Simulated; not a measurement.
# Cl17Be7, a composed functional: a self-consistent calculation at fixed positions

Program: an electronic-structure code (development build), plane waves with its own PAW datasets. The cell is a crystal's, with a point defect. It was generated, and needn't be a real material.

## Input

Lengths are in Å, energies in eV and positions fractional. Keys for the starting density, mixing and convergence are left out.

```yaml
crystal:
  lattice:
    - [2.731381, -5.103788, 7.988702]
    - [8.119398, -5.00268, -2.574475]
    - [2.693159, 4.971325, 2.592939]
  atoms:
    - { symbol: Cl, position: [0.432294, 0.330588, 0.956902] }
    - { symbol: Cl, position: [0.435661, 0.846901, 0.507991] }
    - { symbol: Cl, position: [0.963562, 0.087962, 0.232639] }
    - { symbol: Cl, position: [0.938491, 0.59645, 0.814649] }
    - { symbol: Cl, position: [0.063912, 0.425809, 0.253291] }
    - { symbol: Cl, position: [0.079042, 0.940609, 0.760202] }
    - { symbol: Cl, position: [0.561586, 0.186041, 0.521818] }
    - { symbol: Cl, position: [0.56214, 0.682133, 0.983862] }
    - { symbol: Cl, position: [0.314334, 0.003351, 0.063309] }
    - { symbol: Cl, position: [0.308173, 0.49976, 0.56355] }
    - { symbol: Cl, position: [0.823091, 0.25434, 0.815407] }
    - { symbol: Cl, position: [0.837337, 0.764727, 0.324565] }
    - { symbol: Cl, position: [0.192031, 0.245864, 0.652573] }
    - { symbol: Cl, position: [0.197811, 0.725668, 0.173202] }
    - { symbol: Cl, position: [0.678341, 0.507986, 0.446309] }
    - { symbol: Cl, position: [0.69722, 0.988764, 0.915464] }
    - { symbol: Be, position: [0.126093, 0.447786, 0.565732] }
    - { symbol: Cl, position: [0.128373, 0.925939, 0.065741] }
    - { symbol: Be, position: [0.62879, 0.171416, 0.777106] }
    - { symbol: Be, position: [0.642465, 0.673084, 0.32429] }
    - { symbol: Be, position: [0.373057, 0.338526, 0.681379] }
    - { symbol: Be, position: [0.402076, 0.811017, 0.155316] }
    - { symbol: Be, position: [0.86385, 0.066986, 0.97839] }
    - { symbol: Be, position: [0.863588, 0.557175, 0.43347] }
kpoints:
  mp_grid: { grid: [2, 2, 3], shift: [0.5, 0.5, 0.0] }
magnetization:
  spin_polarized: false
scf:
  occupations: { method: fermi_dirac }
  lower_state_search: "off"
hamiltonian:
  pseudopotentials: { kind: paw }
  xc:
    exchange: { pbe: { weight: 1.0, kappa: 1.175, mu: 0.1597 } }
    correlation: pbesol
basis:
  ecutwfc: 420
```

## Result

- Free energy: -18861.8677 eV per cell, -785.9112 eV per atom (its zero depends on the PAW datasets)
- Energy extrapolated to zero smearing: -18861.7681 eV per cell
- Valence electrons: 133
- k-points at the start of the run: 6
- Spin: not polarised

Electrons near each atom are the smooth valence density's integral over a sphere (radii in Å: Cl 1.28, Be 1.31). The spheres may overlap, only waves up to 11 Å⁻¹ are summed, and the values aren't ionic charges.

| Atom | Electrons |
|---|---|
| Cl 1 | 6.35 |
| Cl 2 | 6.18 |
| Cl 3 | 6.46 |
| Cl 4 | 6.14 |
| Cl 5 | 6.24 |
| Cl 6 | 6.34 |
| Cl 7 | 6.41 |
| Cl 8 | 6.28 |
| Cl 9 | 6.38 |
| Cl 10 | 6.39 |
| Cl 11 | 6.21 |
| Cl 12 | 6.16 |
| Cl 13 | 6.25 |
| Cl 14 | 6.25 |
| Cl 15 | 6.33 |
| Cl 16 | 6.27 |
| Be 17 | 2.23 |
| Cl 18 | 6.83 |
| Be 19 | 2.59 |
| Be 20 | 2.07 |
| Be 21 | 3.02 |
| Be 22 | 2.32 |
| Be 23 | 2.29 |
| Be 24 | 1.88 |

Long-wave Fourier components of the smooth valence density, as its integral over the cell times exp(-iG·r), in electrons:

| h k l | d, Å | Re | Im |
|---|---|---|---|
| 1 0 0 | 9.434 | 4.09 | -6.07 |
| 0 1 0 | 9.338 | 4.43 | 2.22 |
| 1 1 0 | 7.872 | 3.20 | -1.62 |
| 0 0 1 | 6.116 | 5.77 | 1.91 |
| 1 -1 0 | 5.845 | 2.70 | -3.83 |
| 0 1 -1 | 5.590 | 1.19 | 5.70 |
| 1 0 1 | 5.364 | 3.09 | -7.40 |
| 1 1 -1 | 5.007 | 18.1 | -0.97 |
| 1 0 -1 | 4.928 | 8.07 | 3.52 |
| 2 1 0 | 4.807 | 1.43 | -3.84 |
| 1 2 0 | 4.769 | 26.9 | -5.51 |
| 0 1 1 | 4.746 | 30.1 | 4.32 |
| 2 0 0 | 4.717 | 0.56 | -3.45 |
| 1 1 1 | 4.670 | 2.05 | -2.82 |

This state isn't known to be the ground state.
